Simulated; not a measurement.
# Mo2K4O8, a composed functional: a self-consistent calculation at fixed positions

Program: an electronic-structure code (development build), plane waves with its own PAW datasets. The cell matches entry 1527397 of the Crystallography Open Database, at 1.048 times its volume per atom.

## Input

Lengths are in Å, energies in eV and positions fractional. Keys for the starting density, mixing and convergence are left out.

```yaml
crystal:
  lattice:
    - [6.27021671, 3.08788369, 0.0]
    - [6.27021671, -3.08788369, 0.0]
    - [3.3246773, 0.0, -6.89584704]
  atoms:
    - { symbol: Mo, position: [0.17558, 0.17558, 0.77329] }
    - { symbol: Mo, position: [0.82442, 0.82442, 0.22671] }
    - { symbol: K, position: [0.8453, 0.8453, 0.745] }
    - { symbol: K, position: [0.1547, 0.1547, 0.255] }
    - { symbol: K, position: [0.5094, 0.5094, 0.7648] }
    - { symbol: K, position: [0.4906, 0.4906, 0.2352] }
    - { symbol: O, position: [0.3333, 0.3333, 0.6176] }
    - { symbol: O, position: [0.6667, 0.6667, 0.3824] }
    - { symbol: O, position: [0.0878, 0.0878, 0.6382] }
    - { symbol: O, position: [0.9122, 0.9122, 0.3618] }
    - { symbol: O, position: [0.3764, 0.9096, 0.9215] }
    - { symbol: O, position: [0.0904, 0.6236, 0.0785] }
    - { symbol: O, position: [0.6236, 0.0904, 0.0785] }
    - { symbol: O, position: [0.9096, 0.3764, 0.9215] }
kpoints:
  mp_grid: { grid: [4, 4, 3], shift: [0.0, 0.0, 0.0] }
magnetization:
  spin_polarized: false
scf:
  occupations: { method: fermi_dirac }
  lower_state_search: "off"
hamiltonian:
  pseudopotentials: { kind: paw }
  xc: { exchange: rpbe, correlation: pbe }
basis:
  ecutwfc: 420
```

## Result

- Free energy: -20658.6631 eV per cell, -1475.6188 eV per atom (its zero depends on the PAW datasets)
- Energy extrapolated to zero smearing: -20658.6631 eV per cell
- Valence electrons: 112
- k-points at the start of the run: 17
- Spin: not polarised

Electrons near each atom are the smooth valence density's integral over a sphere (radii in Å: Mo 1.40, K 1.40, O 0.95). The spheres may overlap, only waves up to 11 Å⁻¹ are summed, and the values aren't ionic charges.

| Atom | Electrons |
|---|---|
| Mo 1 | 14.27 |
| Mo 2 | 14.27 |
| K 3 | 7.84 |
| K 4 | 7.84 |
| K 5 | 7.83 |
| K 6 | 7.83 |
| O 7 | 5.68 |
| O 8 | 5.68 |
| O 9 | 5.70 |
| O 10 | 5.70 |
| O 11 | 5.73 |
| O 12 | 5.73 |
| O 13 | 5.73 |
| O 14 | 5.73 |

Long-wave Fourier components of the smooth valence density, as its integral over the cell times exp(-iG·r), in electrons:

| h k l | d, Å | Re | Im |
|---|---|---|---|
| 0 0 1 | 6.896 | 8.82 | 0.00 |
| 1 1 1 | 5.766 | 13.7 | 0.00 |
| 1 1 0 | 5.648 | -9.82 | 0.00 |
| 0 1 0 | 5.419 | 9.17 | 0.00 |
| 1 0 0 | 5.419 | 9.17 | 0.00 |
| 0 1 1 | 4.771 | 17.2 | 0.00 |
| 1 0 1 | 4.771 | 17.2 | 0.00 |
| 0 1 -1 | 3.886 | -17.3 | 0.00 |
| 1 0 -1 | 3.886 | -17.3 | 0.00 |
| 1 1 2 | 3.757 | 20.8 | 0.00 |
| 1 1 -1 | 3.659 | -18.4 | 0.00 |
| 0 0 2 | 3.448 | -28.6 | 0.00 |
| 1 2 1 | 3.444 | -11.0 | 0.00 |
| 2 1 1 | 3.444 | -11.0 | 0.00 |

This state isn't known to be the ground state.
